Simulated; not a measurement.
# MnFePd, PBE: a self-consistent calculation at fixed positions

Program: an electronic-structure code (development build), plane waves with its own PAW datasets. The cell is a known structure type with other elements put in, at an estimated volume. It was generated, and needn't be a real material.

## Input

Lengths are in Å, energies in eV and positions fractional. Keys for the starting density, mixing and convergence are left out.

```yaml
crystal:
  lattice:
    - [2.68237117, 0.0, 0.0]
    - [-1.34118559, 2.32300158, 0.0]
    - [0.0, 0.0, 6.57030725]
  atoms:
    - { symbol: Mn, position: [0.0, 0.0, 0.0], spin: 2.58, spin_axis: [0.0, 0.0, 1.0] }
    - { symbol: Fe, position: [0.333333333, 0.666666667, 0.333333333], spin: 2.3, spin_axis: [0.86603, 0.0, -0.5] }
    - { symbol: Pd, position: [0.666666667, 0.333333333, 0.666666667] }
kpoints:
  mp_grid: { grid: [8, 8, 3], shift: [0.0, 0.0, 0.5] }
magnetization:
  noncollinear: true
  spin_orbit: false
scf:
  occupations: { method: fermi_dirac }
hamiltonian:
  pseudopotentials: { kind: paw }
  xc: pbe
basis:
  ecutwfc: 420
```

## Result

The moments were held by a constraint that the input above leaves out: spin_locking {"lock_directions": true}.

- Free energy: -15351.7835 eV per cell, -5117.2612 eV per atom (its zero depends on the PAW datasets)
- Energy extrapolated to zero smearing: -15351.7220 eV per cell
- Valence electrons: 49
- k-points at the start of the run: 25
- Spin: spinor wavefunctions
- Total spin moment of the cell: about (2.4, 0.0, 1.8) μB

Electrons near each atom are the smooth valence density's integral over a sphere (radii in Å: Mn 1.40, Fe 1.40, Pd 1.40). The spheres may overlap, only waves up to 11 Å⁻¹ are summed, and the values aren't ionic charges. The spin moments are the program's own, under a smooth weight round each atom that overlaps its neighbours', so an atom can show some of a neighbour's spin and they needn't add up to the total.

| Atom | Electrons | Spin moment (x, y, z), μB |
|---|---|---|
| Mn 1 | 14.50 | 0.00, 0.00, 2.88 |
| Fe 2 | 15.57 | 2.23, 0.00, -1.27 |
| Pd 3 | 17.55 | 0.12, 0.00, 0.05 |

Long-wave Fourier components of the smooth valence density, as its integral over the cell times exp(-iG·r), in electrons:

| h k l | d, Å | Re | Im |
|---|---|---|---|
| 0 0 1 | 6.570 | -1.80 | 1.34 |
| 0 0 2 | 3.285 | -1.29 | -0.44 |
| 0 1 0 | 2.323 | -0.69 | 0.45 |
| 1 0 0 | 2.323 | -0.69 | -0.45 |
| 1 -1 0 | 2.323 | -0.69 | 0.45 |
| 0 1 1 | 2.190 | 25.6 | 0.00 |
| 0 1 -1 | 2.190 | -0.59 | -0.59 |
| 1 0 1 | 2.190 | -0.59 | 0.59 |
| 1 0 -1 | 2.190 | 25.6 | 0.00 |
| 1 -1 1 | 2.190 | 25.6 | 0.00 |
| 1 -1 -1 | 2.190 | -0.59 | -0.59 |
| 0 0 3 | 2.190 | 25.7 | 0.00 |
| 0 1 2 | 1.897 | -0.26 | -1.00 |
| 0 1 -2 | 1.897 | 21.8 | 0.00 |
